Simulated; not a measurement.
# NaBr, a composed functional: a self-consistent calculation at fixed positions

Program: an electronic-structure code (development build), plane waves with its own PAW datasets. The cell is disordered. It was generated, and needn't be a real material.

## Input

Lengths are in Å, energies in eV and positions fractional. Keys for the starting density, mixing and convergence are left out.

```yaml
crystal:
  lattice:
    - [4.294371, 0.511817, -0.151188]
    - [0.151279, 3.118423, -0.403535]
    - [0.281231, 0.850081, 4.087344]
  atoms:
    - { symbol: Na, position: [0.717249, 0.552307, 0.720362] }
    - { symbol: Br, position: [0.162338, 0.832029, 0.18282] }
kpoints:
  mp_grid: { grid: [4, 6, 4], shift: [0.5, 0.5, 0.0] }
magnetization:
  spin_polarized: false
scf:
  occupations: { method: fermi_dirac }
  lower_state_search: "off"
hamiltonian:
  pseudopotentials: { kind: paw }
  xc: { exchange: { rpbe: 0.35, slater: 0.65 }, correlation: pbesol }
basis:
  ecutwfc: 420
```

## Result

- Free energy: -4179.0648 eV per cell, -2089.5324 eV per atom (its zero depends on the PAW datasets)
- Energy extrapolated to zero smearing: -4179.0645 eV per cell
- Valence electrons: 16
- k-points at the start of the run: 48
- Spin: not polarised

Electrons near each atom are the smooth valence density's integral over a sphere (radii in Å: Na 1.40, Br 1.40). The spheres may overlap, only waves up to 11 Å⁻¹ are summed, and the values aren't ionic charges.

| Atom | Electrons |
|---|---|
| Na 1 | 8.16 |
| Br 2 | 6.07 |

Long-wave Fourier components of the smooth valence density, as the integral over the cell of the density times exp(-iG·r), in electrons:

| h k l | d, Å | Re | Im |
|---|---|---|---|
| 1 0 0 | 4.261 | 0.95 | 3.28 |
| 0 0 1 | 4.167 | 0.52 | 3.07 |
| 0 1 0 | 3.095 | -4.89 | 4.85 |
| 1 0 1 | 3.047 | -7.80 | -4.95 |
| 1 0 -1 | 2.916 | 9.19 | 0.47 |
| 1 1 0 | 2.728 | 1.54 | -6.27 |
| 0 1 1 | 2.573 | 1.10 | -6.35 |
| 0 1 -1 | 2.404 | 2.01 | 6.55 |
| 1 1 1 | 2.384 | 6.69 | -1.03 |
| 1 -1 0 | 2.327 | 2.31 | -6.36 |
| 1 1 -1 | 2.193 | -4.99 | 2.80 |
| 2 0 0 | 2.130 | -5.56 | -3.12 |
| 0 0 2 | 2.083 | -5.71 | -2.67 |
| 1 -1 -1 | 2.058 | -4.61 | -2.55 |

This state isn't known to be the ground state.
